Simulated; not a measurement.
# Sn4Au4Sr4, a composed functional: a self-consistent calculation at fixed positions

Program: an electronic-structure code (development build), plane waves with its own PAW datasets. The cell is a known structure type with other elements put in, at an estimated volume. It was generated, and needn't be a real material.

## Input

Lengths are in Å, energies in eV and positions fractional. Keys for the starting density, mixing and convergence are left out.

```yaml
crystal:
  lattice:
    - [7.510577, 0.0, 0.0]
    - [0.0, 4.770987, 0.0]
    - [0.0, 0.0, 8.20531]
  atoms:
    - { symbol: Sn, position: [0.301, 0.25, 0.41] }
    - { symbol: Sn, position: [0.199, 0.75, 0.91] }
    - { symbol: Sn, position: [0.801, 0.25, 0.09] }
    - { symbol: Sn, position: [0.699, 0.75, 0.59] }
    - { symbol: Au, position: [0.199, 0.25, 0.09] }
    - { symbol: Au, position: [0.301, 0.75, 0.59] }
    - { symbol: Au, position: [0.699, 0.25, 0.41] }
    - { symbol: Au, position: [0.801, 0.75, 0.91] }
    - { symbol: Sr, position: [0.0, 0.25, 0.7] }
    - { symbol: Sr, position: [0.5, 0.75, 0.2] }
    - { symbol: Sr, position: [0.5, 0.25, 0.8] }
    - { symbol: Sr, position: [0.0, 0.75, 0.3] }
kpoints:
  mp_grid: { grid: [3, 4, 3], shift: [0.0, 0.5, 0.5] }
magnetization:
  spin_polarized: false
scf:
  occupations: { method: fermi_dirac }
  lower_state_search: "off"
hamiltonian:
  pseudopotentials: { kind: paw }
  xc: { exchange: rpbe, correlation: lda }
basis:
  ecutwfc: 420
```

## Result

- Free energy: -91766.8006 eV per cell, -7647.2334 eV per atom (its zero depends on the PAW datasets)
- Energy extrapolated to zero smearing: -91766.7091 eV per cell
- Valence electrons: 172
- k-points at the start of the run: 8
- Spin: not polarised

Electrons near each atom are the smooth valence density's integral over a sphere (radii in Å: Sn 1.40, Au 1.40, Sr 1.40). The spheres may overlap, only waves up to 11 Å⁻¹ are summed, and the values aren't ionic charges.

| Atom | Electrons |
|---|---|
| Sn 1 | 12.42 |
| Sn 2 | 12.42 |
| Sn 3 | 12.42 |
| Sn 4 | 12.42 |
| Au 5 | 17.98 |
| Au 6 | 17.98 |
| Au 7 | 17.98 |
| Au 8 | 17.98 |
| Sr 9 | 8.11 |
| Sr 10 | 8.11 |
| Sr 11 | 8.11 |
| Sr 12 | 8.11 |

Long-wave Fourier components of the smooth valence density, as its integral over the cell times exp(-iG·r), in electrons:

| h k l | d, Å | Re | Im |
|---|---|---|---|
| 1 0 1 | 5.540 | 20.5 | 0.00 |
| 1 0 -1 | 5.540 | 20.5 | 0.00 |
| 0 1 1 | 4.125 | -29.4 | 0.00 |
| 0 1 -1 | 4.125 | 29.4 | 0.00 |
| 0 0 2 | 4.103 | 21.9 | 0.00 |
| 2 0 0 | 3.755 | -52.5 | 0.00 |
| 1 1 1 | 3.615 | -13.1 | 0.00 |
| 1 1 -1 | 3.615 | -13.1 | 0.00 |
| 1 -1 1 | 3.615 | 13.1 | 0.00 |
| 1 -1 -1 | 3.615 | 13.1 | 0.00 |
| 1 0 2 | 3.600 | -14.1 | 0.00 |
| 1 0 -2 | 3.600 | 14.1 | 0.00 |
| 2 0 1 | 3.415 | -5.02 | 0.00 |
| 2 0 -1 | 3.415 | 5.02 | 0.00 |

This state isn't known to be the ground state.
